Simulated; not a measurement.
# Si8Ag8Sr4, r2SCAN: a self-consistent calculation at fixed positions

Program: an electronic-structure code (development build), plane waves with its own PAW datasets. The cell is strained, with displaced atoms. It was generated, and needn't be a real material.

## Input

Lengths are in Å, energies in eV and positions fractional. Keys for the starting density, mixing and convergence are left out.

```yaml
crystal:
  lattice:
    - [-2.244995, 2.054488, 5.33613]
    - [6.349618, 2.056325, 5.174302]
    - [2.246832, 6.98497, -5.678701]
  atoms:
    - { symbol: Si, position: [0.901159, 0.186637, 0.304756] }
    - { symbol: Si, position: [0.404495, 0.689735, 0.323978] }
    - { symbol: Si, position: [0.422658, 0.190567, 0.820551] }
    - { symbol: Si, position: [0.885879, 0.691618, 0.806089] }
    - { symbol: Si, position: [0.106329, 0.302158, 0.191801] }
    - { symbol: Si, position: [0.617844, 0.810345, 0.191794] }
    - { symbol: Si, position: [0.622452, 0.297831, 0.715166] }
    - { symbol: Si, position: [0.118476, 0.803432, 0.692685] }
    - { symbol: Ag, position: [0.984826, 0.121946, 0.629541] }
    - { symbol: Ag, position: [0.495183, 0.613964, 0.623634] }
    - { symbol: Ag, position: [0.505267, 0.132489, 0.134671] }
    - { symbol: Ag, position: [0.981571, 0.627005, 0.11599] }
    - { symbol: Ag, position: [0.988761, 0.384708, 0.881218] }
    - { symbol: Ag, position: [0.497426, 0.865917, 0.870843] }
    - { symbol: Ag, position: [0.507454, 0.368846, 0.369825] }
    - { symbol: Ag, position: [0.987291, 0.878806, 0.372413] }
    - { symbol: Sr, position: [0.984917, 0.008083, 0.010774] }
    - { symbol: Sr, position: [0.497922, 0.479319, 0.003744] }
    - { symbol: Sr, position: [0.522883, 0.999979, 0.502427] }
    - { symbol: Sr, position: [0.985315, 0.498353, 0.504802] }
kpoints:
  mp_grid: { grid: [4, 3, 2], shift: [0.5, 0.0, 0.0] }
magnetization:
  spin_polarized: false
scf:
  occupations: { method: fermi_dirac }
  lower_state_search: "off"
hamiltonian:
  pseudopotentials: { kind: paw }
  xc: r2scan
basis:
  ecutwfc: 500
```

## Result

- Free energy: -80169.2701 eV per cell, -4008.4635 eV per atom (its zero depends on the PAW datasets)
- Energy extrapolated to zero smearing: -80169.1613 eV per cell
- Valence electrons: 224
- k-points at the start of the run: 12
- Spin: not polarised

Electrons near each atom are the smooth valence density's integral over a sphere (radii in Å: Si 1.40, Ag 1.40, Sr 1.40). The spheres may overlap, only waves up to 11 Å⁻¹ are summed, and the values aren't ionic charges.

| Atom | Electrons |
|---|---|
| Si 1 | 3.41 |
| Si 2 | 3.23 |
| Si 3 | 3.38 |
| Si 4 | 3.32 |
| Si 5 | 3.37 |
| Si 6 | 3.29 |
| Si 7 | 3.47 |
| Si 8 | 3.33 |
| Ag 9 | 18.13 |
| Ag 10 | 18.18 |
| Ag 11 | 18.22 |
| Ag 12 | 18.15 |
| Ag 13 | 18.20 |
| Ag 14 | 18.16 |
| Ag 15 | 18.15 |
| Ag 16 | 18.20 |
| Sr 17 | 8.07 |
| Sr 18 | 8.07 |
| Sr 19 | 8.05 |
| Sr 20 | 8.04 |

Long-wave Fourier components of the smooth valence density, as its integral over the cell times exp(-iG·r), in electrons:

| h k l | d, Å | Re | Im |
|---|---|---|---|
| 0 0 1 | 8.551 | 1.40 | -0.77 |
| 0 1 0 | 7.876 | -1.32 | -2.10 |
| 0 1 1 | 6.215 | -5.61 | -2.88 |
| 1 0 -1 | 5.601 | 0.55 | -0.85 |
| 0 1 -1 | 5.447 | 0.32 | 1.68 |
| 1 1 0 | 5.410 | 2.86 | 3.62 |
| 1 1 -1 | 5.367 | -98.4 | -3.77 |
| 1 0 0 | 5.326 | -0.45 | 9.66 |
| 0 0 2 | 4.275 | 11.0 | -0.66 |
| 1 0 -2 | 4.231 | 4.26 | 2.98 |
| 1 1 1 | 4.050 | 11.2 | 0.71 |
| 1 -1 -1 | 4.039 | 13.9 | 0.99 |
| 1 1 -2 | 3.996 | -4.24 | 1.75 |
| 0 1 2 | 3.984 | -5.62 | 1.35 |

This state isn't known to be the ground state.
